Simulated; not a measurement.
# Sn4Zn3Ba2, a composed functional: a self-consistent calculation at fixed positions

Program: an electronic-structure code (development build), plane waves with its own PAW datasets. The cell is a crystal's, with a point defect. It was generated, and needn't be a real material.

## Input

Lengths are in Å, energies in eV and positions fractional. Keys for the starting density, mixing and convergence are left out.

```yaml
crystal:
  lattice:
    - [4.867262, 0.193437, -0.013895]
    - [0.193437, 4.768246, -0.127186]
    - [-0.033567, -0.307253, 11.275192]
  atoms:
    - { symbol: Sn, position: [0.004272, 0.53716, 0.872179] }
    - { symbol: Sn, position: [0.583889, 0.039001, 0.148809] }
    - { symbol: Zn, position: [0.575925, 0.986064, 0.39684] }
    - { symbol: Ba, position: [0.998828, 0.493745, 0.249439] }
    - { symbol: Ba, position: [0.480229, 0.029143, 0.74117] }
    - { symbol: Sn, position: [0.00779, 0.945375, 0.512093] }
    - { symbol: Sn, position: [0.459609, 0.454838, 0.49251] }
    - { symbol: Zn, position: [0.996304, 0.096591, 0.026036] }
    - { symbol: Zn, position: [0.517831, 0.518096, 0.981105] }
kpoints:
  mp_grid: { grid: [3, 3, 1], shift: [0, 0, 0] }
magnetization:
  spin_polarized: false
scf:
  occupations: { method: fermi_dirac }
hamiltonian:
  pseudopotentials: { kind: paw }
  xc:
    exchange: pbe
    correlation: pbe
    exx: { coeff: 0.227, omega: 0.177 }
basis:
  ecutwfc: 420
```

## Result

The hybrid ran on the mesh above. Its free energy and density were then corrected to a 4×4×2 mesh, by adding the change that a PBE run showed between the two meshes.

- Free energy: -45978.4820 eV per cell, -5108.7202 eV per atom (its zero depends on the PAW datasets)
- Valence electrons: 112
- k-points at the start of the run: 5
- Spin: not polarised

Electrons near each atom are the smooth valence density's integral over a sphere (radii in Å: Sn 1.40, Zn 1.40, Ba 1.40). The spheres may overlap, only waves up to 11 Å⁻¹ are summed, and the values aren't ionic charges.

| Atom | Electrons |
|---|---|
| Sn 1 | 12.25 |
| Sn 2 | 12.30 |
| Zn 3 | 11.43 |
| Ba 4 | 7.40 |
| Ba 5 | 7.34 |
| Sn 6 | 12.25 |
| Sn 7 | 12.26 |
| Zn 8 | 11.20 |
| Zn 9 | 11.10 |

Long-wave Fourier components of the smooth valence density, as its integral over the cell times exp(-iG·r), in electrons:

| h k l | d, Å | Re | Im |
|---|---|---|---|
| 0 0 1 | 11.263 | 3.81 | -8.31 |
| 0 0 2 | 5.631 | 28.7 | 8.28 |
| 1 0 0 | 4.855 | -7.08 | 7.35 |
| 0 1 0 | 4.752 | 8.00 | -4.62 |
| 0 1 -1 | 4.465 | -6.91 | 6.08 |
| 1 0 -1 | 4.463 | 1.15 | -3.57 |
| 1 0 1 | 4.455 | 16.9 | 11.4 |
| 0 1 1 | 4.296 | -14.7 | -17.2 |
| 0 0 3 | 3.754 | -13.9 | -5.68 |
| 0 1 -2 | 3.732 | 4.85 | 15.0 |
| 1 0 -2 | 3.682 | -0.85 | -3.72 |
| 1 0 2 | 3.673 | 0.39 | 1.06 |
| 1 1 0 | 3.541 | 0.56 | 12.8 |
| 0 1 2 | 3.539 | -8.12 | -17.7 |

This state isn't known to be the ground state.
